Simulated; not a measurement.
# Cl6Gd2, PBE +U: a self-consistent calculation at fixed positions

Program: an electronic-structure code (development build), plane waves with its own PAW datasets. The cell is a known structure type with other elements put in, at an estimated volume. It was generated, and needn't be a real material.

## Input

Lengths are in Å, energies in eV and positions fractional. Keys for the starting density, mixing and convergence are left out.

```yaml
crystal:
  lattice:
    - [3.33308937, 5.77307492, 0.0]
    - [-3.33308937, 5.77307492, 0.0]
    - [0.0, -3.84871594, 6.18863477]
  atoms:
    - { symbol: Cl, position: [0.082, 0.4153, 0.246] }
    - { symbol: Cl, position: [0.7487, 0.082, 0.246] }
    - { symbol: Cl, position: [0.4153, 0.7487, 0.246] }
    - { symbol: Cl, position: [0.918, 0.5847, 0.754] }
    - { symbol: Cl, position: [0.2513, 0.918, 0.754] }
    - { symbol: Cl, position: [0.5847, 0.2513, 0.754] }
    - { symbol: Gd, position: [0.3333, 0.3333, 0.9999] }
    - { symbol: Gd, position: [0.6667, 0.6667, 0.0001] }
kpoints:
  mp_grid: { grid: [3, 3, 3], shift: [0.0, 0.0, 0.0] }
magnetization:
  spin_polarized: true
scf:
  occupations: { method: fermi_dirac }
hamiltonian:
  pseudopotentials: { kind: paw }
  xc: pbe
  hubbard:
    projectors: all-electron-ortho-atomic
    sites: [{ species: Gd, l: f, u: 4.15, j: 0.76 }]
basis:
  ecutwfc: 420
```

## Result

- Free energy: -25159.0537 eV per cell, -3144.8817 eV per atom (its zero depends on the PAW datasets)
- Energy extrapolated to zero smearing: -25159.0537 eV per cell
- Valence electrons: 78
- k-points at the start of the run: 14 (the crystal's symmetry wasn't imposed)
- Spin: collinear
- Total spin moment of the cell: about 0.0 μB

Electrons near each atom are the smooth valence density's integral over a sphere (radii in Å: Cl 1.28, Gd 1.40). The spheres may overlap, only waves up to 11 Å⁻¹ are summed, and the values aren't ionic charges. The spin moments are the program's own, from other spheres that don't overlap.

| Atom | Electrons | Spin moment, μB |
|---|---|---|
| Cl 1 | 6.24 | 0.00 |
| Cl 2 | 6.24 | 0.00 |
| Cl 3 | 6.24 | 0.00 |
| Cl 4 | 6.24 | 0.00 |
| Cl 5 | 6.24 | 0.00 |
| Cl 6 | 6.24 | 0.00 |
| Gd 7 | 15.62 | -6.94 |
| Gd 8 | 15.62 | 6.94 |

Long-wave Fourier components of the smooth valence density, as the integral over the cell of the density times exp(-iG·r), in electrons:

| h k l | d, Å | Re | Im |
|---|---|---|---|
| 0 0 1 | 6.189 | 31.2 | 0.00 |
| 0 1 0 | 5.513 | -14.5 | 0.00 |
| 1 0 0 | 5.513 | -14.5 | 0.00 |
| 1 1 -1 | 5.513 | -14.5 | 0.00 |
| 0 1 -1 | 4.902 | -13.9 | 0.00 |
| 1 0 -1 | 4.902 | -13.9 | 0.00 |
| 1 1 0 | 4.902 | -13.9 | 0.00 |
| 0 1 1 | 3.617 | -11.8 | 0.00 |
| 1 0 1 | 3.617 | -11.8 | 0.00 |
| 1 1 -2 | 3.617 | -11.8 | 0.00 |
| 1 -1 0 | 3.333 | 10.4 | 0.00 |
| 1 2 -1 | 3.333 | 10.4 | 0.00 |
| 2 1 -1 | 3.333 | 10.4 | 0.00 |
| 0 1 -2 | 3.123 | -10.7 | 0.00 |

This state isn't known to be the ground state.
